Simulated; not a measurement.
# K4P4Na2In2, r2SCAN: a self-consistent calculation at fixed positions

Program: an electronic-structure code (development build), plane waves with its own PAW datasets. The cell is strained, with displaced atoms. It was generated, and needn't be a real material.

## Input

Lengths are in Å, energies in eV and positions fractional. Keys for the starting density, mixing and convergence are left out.

```yaml
crystal:
  lattice:
    - [-0.128456, -0.009454, 6.597622]
    - [6.47369, -0.003555, -0.128874]
    - [3.29709, 7.358341, -3.373872]
  atoms:
    - { symbol: K, position: [0.862052, 0.407816, 0.669947] }
    - { symbol: K, position: [0.192734, 0.579632, 0.362449] }
    - { symbol: K, position: [0.675989, 0.085962, 0.339148] }
    - { symbol: K, position: [0.30542, 0.937401, 0.62803] }
    - { symbol: P, position: [0.618405, 0.606552, 0.196373] }
    - { symbol: P, position: [0.403123, 0.403154, 0.803477] }
    - { symbol: P, position: [0.896456, 0.821887, 0.795651] }
    - { symbol: P, position: [0.101234, 0.224935, 0.191673] }
    - { symbol: Na, position: [0.258267, 0.995502, 0.990473] }
    - { symbol: Na, position: [0.767357, 0.013419, 0.012809] }
    - { symbol: In, position: [0.759115, 0.47727, 0.018932] }
    - { symbol: In, position: [0.251931, 0.490078, 0.009977] }
kpoints:
  mp_grid: { grid: [3, 3, 3], shift: [0.0, 0.0, 0.5] }
magnetization:
  spin_polarized: false
scf:
  occupations: { method: fermi_dirac, width: 0.025 }
  lower_state_search: "off"
hamiltonian:
  pseudopotentials: { kind: paw }
  xc: r2scan
basis:
  ecutwfc: 500
```

## Result

- Free energy: -23413.3764 eV per cell, -1951.1147 eV per atom (its zero depends on the PAW datasets)
- Energy extrapolated to zero smearing: -23413.3764 eV per cell
- Valence electrons: 100
- k-points at the start of the run: 14
- Spin: not polarised

Electrons near each atom are the smooth valence density's integral over a sphere (radii in Å: K 1.40, P 1.39, Na 1.40, In 1.40). The spheres may overlap, only waves up to 11 Å⁻¹ are summed, and the values aren't ionic charges.

| Atom | Electrons |
|---|---|
| K 1 | 7.86 |
| K 2 | 7.85 |
| K 3 | 7.87 |
| K 4 | 7.85 |
| P 5 | 4.53 |
| P 6 | 4.51 |
| P 7 | 4.40 |
| P 8 | 4.73 |
| Na 9 | 8.35 |
| Na 10 | 8.36 |
| In 11 | 11.69 |
| In 12 | 11.66 |

Long-wave Fourier components of the smooth valence density, as its integral over the cell times exp(-iG·r), in electrons:

| h k l | d, Å | Re | Im |
|---|---|---|---|
| 0 0 1 | 7.355 | 27.1 | -2.14 |
| 1 0 -1 | 6.024 | -1.89 | 0.12 |
| 1 0 0 | 6.010 | 2.72 | -1.16 |
| 0 1 0 | 5.925 | -9.35 | -4.28 |
| 0 1 1 | 5.920 | -10.0 | -1.40 |
| 1 -1 -1 | 4.712 | -0.71 | -0.39 |
| 1 1 0 | 4.530 | 2.00 | 0.00 |
| 1 -1 -2 | 3.970 | 6.17 | -1.03 |
| 1 -1 0 | 3.965 | -10.7 | 1.73 |
| 1 0 -2 | 3.940 | -2.71 | -2.10 |
| 1 0 1 | 3.929 | 2.47 | 4.74 |
| 0 1 -1 | 3.910 | -3.68 | -4.23 |
| 0 1 2 | 3.906 | -2.04 | 1.60 |
| 1 1 -1 | 3.862 | -8.72 | 0.24 |

This state isn't known to be the ground state.
